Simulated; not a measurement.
# As8Sr6, PBE: a self-consistent calculation at fixed positions

Program: an electronic-structure code (development build), plane waves with its own PAW datasets. The cell is a slab in vacuum. It was generated, and needn't be a real material.

## Input

Lengths are in Å, energies in eV and positions fractional. Keys for the starting density, mixing and convergence are left out.

```yaml
crystal:
  lattice:
    - [7.765388, 0.0, 0.0]
    - [1.053986, -9.310485, 0.0]
    - [0.0, 0.0, 12.730698]
  atoms:
    - { symbol: As, position: [0.929521, 0.063976, 0.168123] }
    - { symbol: As, position: [0.233622, 0.045683, 0.083709] }
    - { symbol: As, position: [0.795692, 0.576721, 0.191157] }
    - { symbol: As, position: [0.494257, 0.615005, 0.259167] }
    - { symbol: As, position: [0.599796, 0.022016, 0.392198] }
    - { symbol: As, position: [0.695134, 0.188991, 0.050969] }
    - { symbol: As, position: [0.319704, 0.441101, 0.21199] }
    - { symbol: As, position: [0.835173, 0.661805, 0.020255] }
    - { symbol: Sr, position: [0.201992, 0.131895, 0.321358] }
    - { symbol: Sr, position: [0.521418, 0.510055, 0.015573] }
    - { symbol: Sr, position: [0.673106, 0.279542, 0.276883] }
    - { symbol: Sr, position: [0.595224, 0.900618, 0.141011] }
    - { symbol: Sr, position: [0.127342, 0.74901, 0.190495] }
    - { symbol: Sr, position: [0.018016, 0.351388, 0.040071] }
kpoints:
  mp_grid: { grid: [3, 2, 1], shift: [0.5, 0.0, 0.0] }
magnetization:
  spin_polarized: false
scf:
  occupations: { method: fermi_dirac }
  lower_state_search: "off"
hamiltonian:
  pseudopotentials: { kind: paw }
  xc: pbe
basis:
  ecutwfc: 420
```

## Result

- Free energy: -60120.5725 eV per cell, -4294.3266 eV per atom (its zero depends on the PAW datasets)
- Energy extrapolated to zero smearing: -60120.3605 eV per cell
- Valence electrons: 180
- k-points at the start of the run: 4
- Spin: not polarised

Electrons near each atom are the smooth valence density's integral over a sphere (radii in Å: As 1.40, Sr 1.40). The spheres may overlap, only waves up to 11 Å⁻¹ are summed, and the values aren't ionic charges.

| Atom | Electrons |
|---|---|
| As 1 | 14.08 |
| As 2 | 13.95 |
| As 3 | 14.18 |
| As 4 | 14.16 |
| As 5 | 13.80 |
| As 6 | 14.02 |
| As 7 | 14.16 |
| As 8 | 14.13 |
| Sr 9 | 8.01 |
| Sr 10 | 8.07 |
| Sr 11 | 8.12 |
| Sr 12 | 8.06 |
| Sr 13 | 8.04 |
| Sr 14 | 8.04 |

Long-wave Fourier components of the smooth valence density, as the integral over the cell of the density times exp(-iG·r), in electrons:

| h k l | d, Å | Re | Im |
|---|---|---|---|
| 0 0 1 | 12.731 | 67.0 | -115 |
| 0 1 0 | 9.310 | -0.06 | -9.56 |
| 1 0 0 | 7.716 | -13.7 | 24.6 |
| 0 1 1 | 7.515 | -17.3 | 0.38 |
| 0 1 -1 | 7.515 | -9.11 | -1.15 |
| 1 0 1 | 6.599 | 23.6 | 26.0 |
| 1 0 -1 | 6.599 | 10.4 | 1.36 |
| 0 0 2 | 6.365 | -14.0 | -45.9 |
| 1 1 0 | 6.299 | 3.16 | -5.62 |
| 1 1 1 | 5.646 | 2.26 | -23.1 |
| 1 1 -1 | 5.646 | 6.75 | -2.29 |
| 1 -1 0 | 5.638 | 13.1 | -2.36 |
| 0 1 2 | 5.255 | 18.6 | -3.83 |
| 0 1 -2 | 5.255 | 11.7 | -11.9 |

This state isn't known to be the ground state.
